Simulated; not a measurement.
# O10CsNb3Sr2, PBE: a self-consistent calculation at fixed positions

Program: an electronic-structure code (development build), plane waves with its own PAW datasets. The cell is a known structure type with other elements put in, at an estimated volume. It was generated, and needn't be a real material.

## Input

Lengths are in Å, energies in eV and positions fractional. Keys for the starting density, mixing and convergence are left out.

```yaml
crystal:
  lattice:
    - [3.97664, 0.0, 0.0]
    - [0.0, 3.97664, 0.0]
    - [0.0, 0.0, 15.593486]
  atoms:
    - { symbol: O, position: [0.0, 0.5, 0.265] }
    - { symbol: O, position: [0.5, 0.0, 0.265] }
    - { symbol: O, position: [0.0, 0.5, 0.735] }
    - { symbol: O, position: [0.5, 0.0, 0.735] }
    - { symbol: O, position: [0.0, 0.0, 0.4] }
    - { symbol: O, position: [0.0, 0.0, 0.6] }
    - { symbol: Cs, position: [0.5, 0.5, 0.5] }
    - { symbol: O, position: [0.0, 0.5, 0.0] }
    - { symbol: O, position: [0.5, 0.0, 0.0] }
    - { symbol: Nb, position: [0.0, 0.0, 0.0] }
    - { symbol: Nb, position: [0.0, 0.0, 0.2887] }
    - { symbol: Nb, position: [0.0, 0.0, 0.7113] }
    - { symbol: Sr, position: [0.5, 0.5, 0.1461] }
    - { symbol: Sr, position: [0.5, 0.5, 0.8539] }
    - { symbol: O, position: [0.0, 0.0, 0.129] }
    - { symbol: O, position: [0.0, 0.0, 0.871] }
kpoints:
  mp_grid: { grid: [5, 5, 2], shift: [0.5, 0.5, 0.5] }
magnetization:
  spin_polarized: false
scf:
  occupations: { method: fermi_dirac }
  lower_state_search: "off"
hamiltonian:
  pseudopotentials: { kind: paw }
  xc: pbe
basis:
  ecutwfc: 420
```

## Result

- Free energy: -32110.4754 eV per cell, -2006.9047 eV per atom (its zero depends on the PAW datasets)
- Energy extrapolated to zero smearing: -32110.4754 eV per cell
- Valence electrons: 128
- k-points at the start of the run: 6
- Spin: not polarised

Electrons near each atom are the smooth valence density's integral over a sphere (radii in Å: O 0.95, Cs 1.40, Nb 1.40, Sr 1.40). The spheres may overlap, only waves up to 11 Å⁻¹ are summed, and the values aren't ionic charges.

| Atom | Electrons |
|---|---|
| O 1 | 5.74 |
| O 2 | 5.74 |
| O 3 | 5.74 |
| O 4 | 5.74 |
| O 5 | 5.75 |
| O 6 | 5.75 |
| Cs 7 | 6.69 |
| O 8 | 5.77 |
| O 9 | 5.77 |
| Nb 10 | 12.00 |
| Nb 11 | 12.20 |
| Nb 12 | 12.20 |
| Sr 13 | 8.00 |
| Sr 14 | 8.00 |
| O 15 | 5.67 |
| O 16 | 5.67 |

Long-wave Fourier components of the smooth valence density, as its integral over the cell times exp(-iG·r), in electrons:

| h k l | d, Å | Re | Im |
|---|---|---|---|
| 0 0 1 | 15.594 | 17.8 | 0.00 |
| 0 0 2 | 7.797 | -14.1 | 0.00 |
| 0 0 3 | 5.198 | 15.9 | 0.00 |
| 0 1 0 | 3.977 | 29.4 | 0.00 |
| 1 0 0 | 3.977 | 29.4 | 0.00 |
| 0 0 4 | 3.898 | 22.7 | 0.00 |
| 0 1 1 | 3.853 | 0.34 | 0.00 |
| 0 1 -1 | 3.853 | 0.34 | 0.00 |
| 1 0 1 | 3.853 | 0.34 | 0.00 |
| 1 0 -1 | 3.853 | 0.34 | 0.00 |
| 0 1 2 | 3.542 | -4.41 | 0.00 |
| 0 1 -2 | 3.542 | -4.41 | 0.00 |
| 1 0 2 | 3.542 | -4.41 | 0.00 |
| 1 0 -2 | 3.542 | -4.41 | 0.00 |

This state isn't known to be the ground state.
